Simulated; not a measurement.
# Al2Au6, r2SCAN: a self-consistent calculation at fixed positions

Program: an electronic-structure code (development build), plane waves with its own PAW datasets. The cell is a known structure type with other elements put in, then strained and with its atoms displaced. It was generated, and needn't be a real material.

## Input

Lengths are in Å, energies in eV and positions fractional. Keys for the starting density, mixing and convergence are left out.

```yaml
crystal:
  lattice:
    - [2.841325, 4.709873, -0.009924]
    - [-2.930449, 4.761329, -0.130121]
    - [0.141656, -3.232373, 5.344857]
  atoms:
    - { symbol: Al, position: [0.160965, 0.213246, 0.54525] }
    - { symbol: Al, position: [0.822949, 0.833042, 0.466001] }
    - { symbol: Au, position: [0.39575, 0.064459, 0.243477] }
    - { symbol: Au, position: [0.773162, 0.418687, 0.251326] }
    - { symbol: Au, position: [0.077359, 0.730956, 0.222555] }
    - { symbol: Au, position: [0.586447, 0.952154, 0.82658] }
    - { symbol: Au, position: [0.225364, 0.595758, 0.749825] }
    - { symbol: Au, position: [0.931862, 0.242071, 0.752763] }
kpoints:
  mp_grid: { grid: [4, 4, 4], shift: [0.5, 0.5, 0.0] }
magnetization:
  spin_polarized: false
scf:
  occupations: { method: fermi_dirac }
  lower_state_search: "off"
hamiltonian:
  pseudopotentials: { kind: paw }
  xc: r2scan
basis:
  ecutwfc: 500
```

## Result

- Free energy: -80057.8189 eV per cell, -10007.2274 eV per atom (its zero depends on the PAW datasets)
- Energy extrapolated to zero smearing: -80057.7809 eV per cell
- Valence electrons: 120
- k-points at the start of the run: 32
- Spin: not polarised

Electrons near each atom are the smooth valence density's integral over a sphere (radii in Å: Al 1.40, Au 1.40). The spheres may overlap, only waves up to 11 Å⁻¹ are summed, and the values aren't ionic charges.

| Atom | Electrons |
|---|---|
| Al 1 | 4.17 |
| Al 2 | 3.64 |
| Au 3 | 18.01 |
| Au 4 | 18.07 |
| Au 5 | 17.98 |
| Au 6 | 17.84 |
| Au 7 | 18.11 |
| Au 8 | 18.13 |

Long-wave Fourier components of the smooth valence density, as its integral over the cell times exp(-iG·r), in electrons:

| h k l | d, Å | Re | Im |
|---|---|---|---|
| 0 0 1 | 5.293 | 7.37 | -1.45 |
| 1 0 0 | 4.699 | 8.35 | -2.11 |
| 0 1 0 | 4.671 | 2.78 | -0.57 |
| 1 1 -1 | 4.572 | 2.23 | -0.59 |
| 0 1 -1 | 4.308 | 1.40 | 2.18 |
| 1 0 -1 | 4.125 | -6.14 | 0.66 |
| 1 1 0 | 4.016 | -6.38 | 0.28 |
| 1 0 1 | 3.113 | -3.02 | 2.61 |
| 1 1 -2 | 3.085 | -2.56 | 11.7 |
| 0 1 1 | 3.026 | 8.84 | 5.06 |
| 1 -1 0 | 2.884 | -37.4 | -0.77 |
| 1 2 -1 | 2.789 | -29.6 | -1.13 |
| 2 1 -1 | 2.748 | -28.4 | -2.54 |
| 0 1 -2 | 2.739 | 2.53 | -5.84 |

This state isn't known to be the ground state.
